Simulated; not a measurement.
# Ho2BaNiO5, a composed functional +U: a self-consistent calculation at fixed positions

Program: an electronic-structure code (development build), plane waves with its own PAW datasets. The cell is a slab in vacuum. It was generated, and needn't be a real material.

## Input

Lengths are in Å, energies in eV and positions fractional. Keys for the starting density, mixing and convergence are left out.

```yaml
crystal:
  lattice:
    - [5.801269, 0.0, 0.0]
    - [0.169175, 3.745677, 0.0]
    - [0.0, 0.0, 12.812756]
  atoms:
    - { symbol: Ho, position: [0.600354, 0.075071, 0.337995], spin: 4.0 }
    - { symbol: Ho, position: [0.089749, 0.608863, 0.241191], spin: 4.0 }
    - { symbol: Ba, position: [0.545993, 0.586342, 0.067077] }
    - { symbol: Ni, position: [0.078877, 0.087029, 0.071626], spin: 2.0 }
    - { symbol: O, position: [0.824448, 0.60017, 0.377206] }
    - { symbol: O, position: [0.345948, 0.61439, 0.383266] }
    - { symbol: O, position: [0.830232, 0.075707, 0.213794] }
    - { symbol: O, position: [0.339681, 0.086137, 0.194981] }
    - { symbol: O, position: [0.067487, 0.543157, 0.077227] }
kpoints:
  mp_grid: { grid: [3, 5, 1], shift: [0.5, 0.5, 0.0] }
magnetization:
  spin_polarized: true
scf:
  occupations: { method: fermi_dirac }
hamiltonian:
  pseudopotentials: { kind: paw }
  xc: { exchange: { pbe: 0.84, rpw86: 0.16 }, correlation: pbe }
  hubbard:
    projectors: all-electron-ortho-atomic
    sites:
      - { species: Ho, l: f, u_eff: 5.42 }
      - { species: Ni, l: d, u_eff: 5.36 }
basis:
  ecutwfc: 420
```

## Result

- Free energy: -37307.9397 eV per cell, -4145.3266 eV per atom (its zero depends on the PAW datasets)
- Energy extrapolated to zero smearing: -37307.8910 eV per cell
- Valence electrons: 100
- k-points at the start of the run: 8
- Spin: collinear
- Total spin moment of the cell: about 8.2 μB

Electrons near each atom are the smooth valence density's integral over a sphere (radii in Å: Ho 1.40, Ba 1.40, Ni 1.38, O 0.95). The spheres may overlap, only waves up to 11 Å⁻¹ are summed, and the values aren't ionic charges. The spin moments are the program's own, from other spheres that don't overlap.

| Atom | Electrons | Spin moment, μB |
|---|---|---|
| Ho 1 | 18.93 | 3.90 |
| Ho 2 | 18.97 | 3.91 |
| Ba 3 | 7.36 | 0.00 |
| Ni 4 | 18.17 | 0.76 |
| O 5 | 5.56 | -0.33 |
| O 6 | 5.49 | -0.44 |
| O 7 | 5.69 | 0.00 |
| O 8 | 5.64 | 0.04 |
| O 9 | 5.80 | -0.01 |

Long-wave Fourier components of the smooth valence density, as its integral over the cell times exp(-iG·r), in electrons:

| h k l | d, Å | Re | Im |
|---|---|---|---|
| 0 0 1 | 12.813 | 14.5 | -71.4 |
| 0 0 2 | 6.406 | -16.8 | -3.91 |
| 1 0 0 | 5.795 | 12.9 | -6.76 |
| 1 0 1 | 5.280 | 16.6 | -22.0 |
| 1 0 -1 | 5.280 | 23.4 | -5.79 |
| 1 0 2 | 4.298 | -17.5 | -25.4 |
| 1 0 -2 | 4.298 | 16.7 | 22.1 |
| 0 0 3 | 4.271 | 17.9 | -12.6 |
| 0 1 0 | 3.746 | 6.34 | 0.30 |
| 0 1 1 | 3.595 | 5.58 | -9.88 |
| 0 1 -1 | 3.595 | 2.54 | -0.98 |
| 1 0 3 | 3.438 | -11.5 | 11.5 |
| 1 0 -3 | 3.438 | -10.9 | 8.41 |
| 0 1 2 | 3.233 | -4.57 | -6.77 |

This state isn't known to be the ground state. An open f shell has many self-consistent states, and a run often ends in a higher one.
